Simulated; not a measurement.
# V2O2, PBE +U: a self-consistent calculation at fixed positions

Program: an electronic-structure code (development build), plane waves with its own PAW datasets. The cell is a known structure type with other elements put in, at an estimated volume. It was generated, and needn't be a real material.

## Input

Lengths are in Å, energies in eV and positions fractional. Keys for the starting density, mixing and convergence are left out.

```yaml
crystal:
  lattice:
    - [2.14754976, 2.14754976, 0.0]
    - [-2.14754976, 2.14754976, 0.0]
    - [0.0, 0.0, 4.29509952]
  atoms:
    - { symbol: V, position: [0.0, 0.0, 0.0], spin: 3.0 }
    - { symbol: V, position: [0.5, 0.5, 0.5], spin: -3.0 }
    - { symbol: O, position: [0.0, 0.0, 0.5] }
    - { symbol: O, position: [0.5, 0.5, 0.0] }
kpoints:
  mp_grid: { grid: [6, 6, 4], shift: [0.5, 0.5, 0.0] }
magnetization:
  spin_polarized: true
scf:
  occupations: { method: fermi_dirac }
hamiltonian:
  pseudopotentials: { kind: paw }
  xc: pbe
  hubbard:
    projectors: all-electron-ortho-atomic
    sites: [{ species: V, l: d, u_eff: 5.97 }]
basis:
  ecutwfc: 420
```

## Result

- Free energy: -6956.6396 eV per cell, -1739.1599 eV per atom (its zero depends on the PAW datasets)
- Energy extrapolated to zero smearing: -6956.6396 eV per cell
- Valence electrons: 38
- k-points at the start of the run: 18
- Spin: collinear
- Total spin moment of the cell: about 0.0 μB

Electrons near each atom are the smooth valence density's integral over a sphere (radii in Å: V 1.40, O 0.95). The spheres may overlap, only waves up to 11 Å⁻¹ are summed, and the values aren't ionic charges. The spin moments are the program's own, from other spheres that don't overlap.

| Atom | Electrons | Spin moment, μB |
|---|---|---|
| V 1 | 12.40 | 2.26 |
| V 2 | 12.40 | -2.26 |
| O 3 | 5.83 | -0.01 |
| O 4 | 5.83 | 0.01 |

Long-wave Fourier components of the smooth valence density, as its integral over the cell times exp(-iG·r), in electrons:

| h k l | d, Å | Re | Im |
|---|---|---|---|
| 0 1 1 | 2.480 | 6.67 | 0.00 |
| 0 1 -1 | 2.480 | 6.67 | 0.00 |
| 1 0 1 | 2.480 | 6.67 | 0.00 |
| 1 0 -1 | 2.480 | 6.67 | 0.00 |
| 0 0 2 | 2.147 | 19.3 | 0.00 |
| 1 1 0 | 2.147 | 19.3 | 0.00 |
| 1 -1 0 | 2.147 | 19.3 | 0.00 |
| 0 2 0 | 1.518 | 11.5 | 0.00 |
| 1 1 2 | 1.518 | 11.6 | 0.00 |
| 1 1 -2 | 1.518 | 11.6 | 0.00 |
| 1 -1 2 | 1.518 | 11.6 | 0.00 |
| 1 -1 -2 | 1.518 | 11.6 | 0.00 |
| 2 0 0 | 1.518 | 11.5 | 0.00 |
| 0 1 3 | 1.295 | 3.04 | 0.00 |

This state isn't known to be the ground state.
